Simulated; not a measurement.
# O8W2Mn2, PBE: a self-consistent calculation at fixed positions

Program: an electronic-structure code (development build), plane waves with its own PAW datasets. The cell matches entry 8103676 of the Crystallography Open Database, at 0.982 times its volume per atom.

## Input

Lengths are in Å, energies in eV and positions fractional. Keys for the starting density, mixing and convergence are left out.

```yaml
crystal:
  lattice:
    - [4.794843, 0.0, 0.0]
    - [0.0, 5.71588, 0.0]
    - [-0.102143, 0.0, 4.959091]
  atoms:
    - { symbol: O, position: [0.2524, 0.3707, 0.3918] }
    - { symbol: O, position: [0.7476, 0.3707, 0.1082] }
    - { symbol: O, position: [0.7476, 0.6293, 0.6082] }
    - { symbol: O, position: [0.2524, 0.6293, 0.8918] }
    - { symbol: O, position: [0.2132, 0.1026, 0.9394] }
    - { symbol: O, position: [0.7868, 0.1026, 0.5606] }
    - { symbol: O, position: [0.7868, 0.8974, 0.0606] }
    - { symbol: O, position: [0.2132, 0.8974, 0.4394] }
    - { symbol: W, position: [0.0, 0.1853, 0.25] }
    - { symbol: W, position: [0.0, 0.8147, 0.75] }
    - { symbol: Mn, position: [0.5, 0.6866, 0.25] }
    - { symbol: Mn, position: [0.5, 0.3134, 0.75] }
kpoints:
  mp_grid: { grid: [4, 3, 4], shift: [0.5, 0.0, 0.5] }
magnetization:
  spin_polarized: false
scf:
  occupations: { method: fermi_dirac }
  lower_state_search: "off"
hamiltonian:
  pseudopotentials: { kind: paw }
  xc: pbe
basis:
  ecutwfc: 420
```

## Result

- Free energy: -33105.1777 eV per cell, -2758.7648 eV per atom (its zero depends on the PAW datasets)
- Energy extrapolated to zero smearing: -33104.9344 eV per cell
- Valence electrons: 106
- k-points at the start of the run: 16
- Spin: not polarised

Electrons near each atom are the smooth valence density's integral over a sphere (radii in Å: O 0.95, W 1.40, Mn 1.40). The spheres may overlap, only waves up to 11 Å⁻¹ are summed, and the values aren't ionic charges.

| Atom | Electrons |
|---|---|
| O 1 | 5.81 |
| O 2 | 5.81 |
| O 3 | 5.81 |
| O 4 | 5.81 |
| O 5 | 5.76 |
| O 6 | 5.76 |
| O 7 | 5.76 |
| O 8 | 5.76 |
| W 9 | 13.87 |
| W 10 | 13.87 |
| Mn 11 | 14.30 |
| Mn 12 | 14.30 |

Long-wave Fourier components of the smooth valence density, as its integral over the cell times exp(-iG·r), in electrons:

| h k l | d, Å | Re | Im |
|---|---|---|---|
| 0 1 0 | 5.716 | 1.18 | 0.00 |
| 1 0 0 | 4.794 | -0.05 | 0.00 |
| 0 1 1 | 3.746 | 0.56 | 0.00 |
| 0 1 -1 | 3.746 | -0.56 | 0.00 |
| 1 1 0 | 3.673 | 19.4 | 0.00 |
| 1 -1 0 | 3.673 | 19.4 | 0.00 |
| 1 1 -1 | 2.974 | 31.2 | 0.00 |
| 1 -1 -1 | 2.974 | -31.2 | 0.00 |
| 1 1 1 | 2.930 | -30.1 | 0.00 |
| 1 -1 1 | 2.930 | 30.1 | 0.00 |
| 0 2 0 | 2.858 | -19.6 | 0.00 |
| 0 0 2 | 2.479 | -15.1 | 0.00 |
| 0 2 1 | 2.476 | -6.03 | 0.00 |
| 0 2 -1 | 2.476 | 6.03 | 0.00 |

This state isn't known to be the ground state.
